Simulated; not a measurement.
# ZrNMg2Cl4, a composed functional: a self-consistent calculation at fixed positions

Program: an electronic-structure code (development build), plane waves with its own PAW datasets. The cell is a stack of two films. It was generated, and needn't be a real material.

## Input

Lengths are in Å, energies in eV and positions fractional. Keys for the starting density, mixing and convergence are left out.

```yaml
crystal:
  lattice:
    - [3.446041, -0.060609, -0.025189]
    - [1.775509, -3.01145, -0.027947]
    - [-0.117604, 0.082765, 15.551745]
  atoms:
    - { symbol: Zr, position: [0.268486, 0.474001, 0.034995] }
    - { symbol: "N", position: [0.892718, 0.118074, 0.124319] }
    - { symbol: Mg, position: [0.135167, 0.068438, 0.384198] }
    - { symbol: Mg, position: [0.462477, 0.335201, 0.796366] }
    - { symbol: Cl, position: [0.736936, 0.723635, 0.283687] }
    - { symbol: Cl, position: [0.182766, 0.002597, 0.685096] }
    - { symbol: Cl, position: [0.447497, 0.491294, 0.48618] }
    - { symbol: Cl, position: [0.785914, 0.699857, 0.899651] }
kpoints:
  mp_grid: { grid: [6, 6, 2], shift: [0.5, 0.0, 0.0] }
magnetization:
  spin_polarized: false
scf:
  occupations: { method: fermi_dirac }
  lower_state_search: "off"
hamiltonian:
  pseudopotentials: { kind: paw }
  xc: { exchange: r2scan, correlation: pbe }
basis:
  ecutwfc: 500
```

## Result

- Free energy: -12776.2666 eV per cell, -1597.0333 eV per atom (its zero depends on the PAW datasets)
- Energy extrapolated to zero smearing: -12776.2200 eV per cell
- Valence electrons: 65
- k-points at the start of the run: 36
- Spin: not polarised

Electrons near each atom are the smooth valence density's integral over a sphere (radii in Å: Zr 1.40, N 1.02, Mg 1.40, Cl 1.28). The spheres may overlap, only waves up to 11 Å⁻¹ are summed, and the values aren't ionic charges.

| Atom | Electrons |
|---|---|
| Zr 1 | 9.93 |
| N 2 | 4.50 |
| Mg 3 | 9.03 |
| Mg 4 | 8.91 |
| Cl 5 | 6.29 |
| Cl 6 | 6.23 |
| Cl 7 | 6.31 |
| Cl 8 | 6.41 |

Long-wave Fourier components of the smooth valence density, as its integral over the cell times exp(-iG·r), in electrons:

| h k l | d, Å | Re | Im |
|---|---|---|---|
| 0 0 1 | 15.550 | 4.84 | -0.24 |
| 0 0 2 | 7.775 | 0.94 | 9.83 |
| 0 0 3 | 5.183 | 3.82 | -14.8 |
| 0 0 4 | 3.888 | -0.15 | -5.92 |
| 0 0 5 | 3.110 | -0.04 | -3.93 |
| 1 1 0 | 3.028 | 5.03 | 2.45 |
| 1 1 -1 | 2.982 | 2.88 | 11.8 |
| 0 1 0 | 2.980 | -2.04 | -5.65 |
| 1 1 1 | 2.962 | -12.0 | 12.8 |
| 1 0 0 | 2.938 | -1.57 | -7.99 |
| 0 1 -1 | 2.932 | -11.6 | 4.73 |
| 0 1 1 | 2.921 | -4.55 | -4.77 |
| 1 0 -1 | 2.890 | -3.12 | 12.4 |
| 1 0 1 | 2.883 | 1.52 | -5.24 |

This state isn't known to be the ground state.
